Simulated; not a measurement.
# CuFe2P2O8, LDA +U: a self-consistent calculation at fixed positions

Program: an electronic-structure code (development build), plane waves with its own PAW datasets. The cell is a crystal's, with a point defect. It was generated, and needn't be a real material.

## Input

Lengths are in Å, energies in eV and positions fractional. Keys for the starting density, mixing and convergence are left out.

```yaml
crystal:
  lattice:
    - [4.872454, 0.020563, -0.003179]
    - [1.970174, 5.019852, -0.017624]
    - [0.401329, 1.915065, 6.188013]
  atoms:
    - { symbol: Cu, position: [0.471431, 0.992354, 0.49915] }
    - { symbol: Fe, position: [0.238722, 0.736089, 0.184564] }
    - { symbol: Fe, position: [0.811183, 0.278733, 0.806349] }
    - { symbol: P, position: [0.885141, 0.359049, 0.25649] }
    - { symbol: O, position: [0.09739, 0.668241, 0.734081] }
    - { symbol: O, position: [0.188081, 0.353206, 0.34606] }
    - { symbol: P, position: [0.825676, 0.658097, 0.652254] }
    - { symbol: O, position: [0.692342, 0.225644, 0.479353] }
    - { symbol: O, position: [0.276237, 0.787986, 0.505765] }
    - { symbol: O, position: [0.860821, 0.126614, 0.135409] }
    - { symbol: O, position: [0.105856, 0.823377, 0.861298] }
    - { symbol: O, position: [0.680034, 0.64177, 0.19085] }
    - { symbol: O, position: [0.303301, 0.384625, 0.849513] }
kpoints:
  mp_grid: { grid: [4, 4, 3], shift: [0.0, 0.5, 0.0] }
magnetization:
  spin_polarized: false
scf:
  occupations: { method: fermi_dirac }
  lower_state_search: "off"
hamiltonian:
  pseudopotentials: { kind: paw }
  xc: lda
  hubbard:
    projectors: all-electron-ortho-atomic
    sites:
      - { species: Cu, l: d, u: 4.56, j: 0.82 }
      - { species: Fe, l: d, u: 2.55, j: 0.42 }
basis:
  ecutwfc: 420
```

## Result

- Free energy: -21265.4602 eV per cell, -1635.8046 eV per atom (its zero depends on the PAW datasets)
- Energy extrapolated to zero smearing: -21265.3645 eV per cell
- Valence electrons: 109
- k-points at the start of the run: 24
- Spin: not polarised

Electrons near each atom are the smooth valence density's integral over a sphere (radii in Å: Cu 1.40, Fe 1.40, P 1.39, O 0.95). The spheres may overlap, only waves up to 11 Å⁻¹ are summed, and the values aren't ionic charges.

| Atom | Electrons |
|---|---|
| Cu 1 | 19.94 |
| Fe 2 | 15.40 |
| Fe 3 | 15.66 |
| P 4 | 8.33 |
| O 5 | 6.20 |
| O 6 | 5.77 |
| P 7 | 6.59 |
| O 8 | 5.63 |
| O 9 | 5.63 |
| O 10 | 5.67 |
| O 11 | 5.78 |
| O 12 | 5.94 |
| O 13 | 5.50 |

Eigenvalues of the Hubbard occupation matrices (for one spin):

- Cu 1 3d: 0.81 0.98 0.98 0.98 0.99
- Fe 2 3d: 0.16 0.24 0.94 0.95 0.98
- Fe 3 3d: 0.25 0.51 0.71 0.92 0.99

Long-wave Fourier components of the smooth valence density, as its integral over the cell times exp(-iG·r), in electrons:

| h k l | d, Å | Re | Im |
|---|---|---|---|
| 0 0 1 | 6.194 | -11.5 | -0.73 |
| 0 1 0 | 4.793 | 4.39 | 2.92 |
| 1 0 0 | 4.522 | -0.05 | -6.40 |
| 0 1 1 | 4.476 | -4.32 | -1.28 |
| 1 1 0 | 4.135 | 15.7 | -2.36 |
| 1 1 1 | 3.819 | 17.5 | 3.92 |
| 1 0 -1 | 3.746 | 30.8 | -3.41 |
| 1 0 1 | 3.565 | 10.5 | 9.61 |
| 0 1 -1 | 3.347 | -27.1 | 2.52 |
| 1 1 -1 | 3.154 | 26.6 | 2.03 |
| 0 0 2 | 3.097 | -7.08 | 2.82 |
| 0 1 2 | 3.037 | 45.8 | -5.77 |
| 1 -1 0 | 2.813 | -39.2 | 1.40 |
| 1 -1 -1 | 2.784 | 8.05 | 7.82 |

This state isn't known to be the ground state.
